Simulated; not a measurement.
# O6P2Ag6N2, a composed functional: a self-consistent calculation at fixed positions

Program: an electronic-structure code (development build), plane waves with its own PAW datasets. The cell is a known structure type with other elements put in, at an estimated volume. It was generated, and needn't be a real material.

## Input

Lengths are in Å, energies in eV and positions fractional. Keys for the starting density, mixing and convergence are left out.

```yaml
crystal:
  lattice:
    - [4.185729, 2.416633, 3.750111]
    - [-4.185729, 2.416633, 3.750111]
    - [0.0, -4.833266, 3.750111]
  atoms:
    - { symbol: O, position: [0.1848, 0.1373, 0.8483] }
    - { symbol: O, position: [0.8483, 0.1848, 0.1373] }
    - { symbol: O, position: [0.1373, 0.8483, 0.1848] }
    - { symbol: O, position: [0.3483, 0.6373, 0.6848] }
    - { symbol: O, position: [0.6373, 0.6848, 0.3483] }
    - { symbol: O, position: [0.6848, 0.3483, 0.6373] }
    - { symbol: P, position: [0.0, 0.0, 0.0] }
    - { symbol: P, position: [0.5, 0.5, 0.5] }
    - { symbol: Ag, position: [0.9859, 0.8343, 0.5198] }
    - { symbol: Ag, position: [0.5198, 0.9859, 0.8343] }
    - { symbol: Ag, position: [0.8343, 0.5198, 0.9859] }
    - { symbol: Ag, position: [0.0198, 0.3343, 0.4859] }
    - { symbol: Ag, position: [0.3343, 0.4859, 0.0198] }
    - { symbol: Ag, position: [0.4859, 0.0198, 0.3343] }
    - { symbol: "N", position: [0.8523, 0.8523, 0.8523] }
    - { symbol: "N", position: [0.3523, 0.3523, 0.3523] }
kpoints:
  mp_grid: { grid: [3, 3, 3], shift: [0.5, 0.5, 0.5] }
magnetization:
  spin_polarized: false
scf:
  occupations: { method: fermi_dirac }
  lower_state_search: "off"
hamiltonian:
  pseudopotentials: { kind: paw }
  xc: { exchange: r2scan, correlation: pbe }
basis:
  ecutwfc: 500
```

## Result

- Free energy: -51316.6615 eV per cell, -3207.2913 eV per atom (its zero depends on the PAW datasets)
- Energy extrapolated to zero smearing: -51316.4997 eV per cell
- Valence electrons: 170
- k-points at the start of the run: 6
- Spin: not polarised

Electrons near each atom are the smooth valence density's integral over a sphere (radii in Å: O 0.95, P 1.39, Ag 1.40, N 1.02). The spheres may overlap, only waves up to 11 Å⁻¹ are summed, and the values aren't ionic charges.

| Atom | Electrons |
|---|---|
| O 1 | 5.76 |
| O 2 | 5.76 |
| O 3 | 5.76 |
| O 4 | 5.76 |
| O 5 | 5.76 |
| O 6 | 5.76 |
| P 7 | 7.58 |
| P 8 | 7.58 |
| Ag 9 | 17.95 |
| Ag 10 | 17.95 |
| Ag 11 | 17.95 |
| Ag 12 | 17.95 |
| Ag 13 | 17.95 |
| Ag 14 | 17.95 |
| N 15 | 5.04 |
| N 16 | 5.04 |

Long-wave Fourier components of the smooth valence density, as its integral over the cell times exp(-iG·r), in electrons:

| h k l | d, Å | Re | Im |
|---|---|---|---|
| 0 1 1 | 4.444 | -17.1 | 1.99 |
| 1 0 1 | 4.444 | -17.1 | 1.99 |
| 1 1 0 | 4.444 | -17.1 | 1.99 |
| 1 -1 0 | 4.186 | -8.35 | 0.00 |
| 0 1 -1 | 4.186 | -8.35 | 0.00 |
| 1 0 -1 | 4.186 | -8.35 | 0.00 |
| 0 0 2 | 3.047 | 28.0 | 20.0 |
| 0 2 0 | 3.047 | 28.0 | 20.0 |
| 2 0 0 | 3.047 | 28.0 | 20.0 |
| 0 1 2 | 2.793 | -33.7 | 17.8 |
| 0 2 1 | 2.793 | 33.7 | -17.8 |
| 1 0 2 | 2.793 | 33.7 | -17.8 |
| 1 2 0 | 2.793 | -33.7 | 17.8 |
| 2 0 1 | 2.793 | -33.7 | 17.8 |

This state isn't known to be the ground state.
